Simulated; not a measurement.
# Be4, PBEsol with spin-orbit coupling: a self-consistent calculation at fixed positions

Program: an electronic-structure code (development build), plane waves with its own PAW datasets. The cell is a known structure type with other elements put in, at an estimated volume, with no exact symmetry. It was generated, and needn't be a real material.

## Input

Lengths are in Å, energies in eV and positions fractional. Keys for the starting density, mixing and convergence are left out.

```yaml
crystal:
  lattice:
    - [3.3582095, 1.9440359, -0.00338668]
    - [-1.12130707, 1.9473327, 0.02514394]
    - [1.09609722, 1.97827624, 3.55999617]
  atoms:
    - { symbol: Be, position: [0.070867, 0.37591, 0.242258] }
    - { symbol: Be, position: [0.536203, 0.925742, 0.238938] }
    - { symbol: Be, position: [0.477444, 0.094512, 0.723004] }
    - { symbol: Be, position: [0.967086, 0.622727, 0.713993] }
kpoints:
  mp_grid: { grid: [5, 8, 5], shift: [0.0, 0.0, 0.0] }
magnetization:
  noncollinear: true
  spin_orbit: true
scf:
  occupations: { method: fermi_dirac }
hamiltonian:
  pseudopotentials: { kind: paw_fr }
  xc: pbesol
basis:
  ecutwfc: 420
```

## Result

- Free energy: -361.1922 eV per cell, -90.2980 eV per atom (its zero depends on the PAW datasets)
- Energy extrapolated to zero smearing: -361.1887 eV per cell
- Valence electrons: 8
- k-points at the start of the run: 101
- Spin: spinor wavefunctions, with every site's spin moment under 0.01 μB

Electrons near each atom are the smooth valence density's integral over a sphere (radii in Å: Be 1.31). The spheres may overlap, only waves up to 11 Å⁻¹ are summed, and the values aren't ionic charges.

| Atom | Electrons |
|---|---|
| Be 1 | 2.50 |
| Be 2 | 2.47 |
| Be 3 | 2.45 |
| Be 4 | 2.48 |

Long-wave Fourier components of the smooth valence density, as its integral over the cell times exp(-iG·r), in electrons:

| h k l | d, Å | Re | Im |
|---|---|---|---|
| 0 0 1 | 3.549 | -0.28 | -0.04 |
| 1 0 0 | 3.407 | -0.07 | -0.13 |
| 1 0 1 | 3.402 | -0.32 | 0.02 |
| 0 1 1 | 2.156 | -0.06 | -0.03 |
| 0 1 0 | 2.128 | 0.07 | -0.02 |
| 1 0 -1 | 2.022 | 0.03 | -0.01 |
| 1 0 2 | 2.018 | 0.03 | 0.02 |
| 1 1 1 | 1.946 | -0.11 | 0.00 |
| 1 -1 0 | 1.942 | -0.16 | 0.00 |
| 2 0 1 | 1.940 | -0.14 | 0.01 |
| 0 0 2 | 1.774 | 0.14 | 0.04 |
| 1 1 2 | 1.720 | -0.17 | -0.03 |
| 1 -1 -1 | 1.718 | 0.18 | -0.03 |
| 2 0 0 | 1.704 | -0.19 | 0.03 |

This state isn't known to be the ground state.
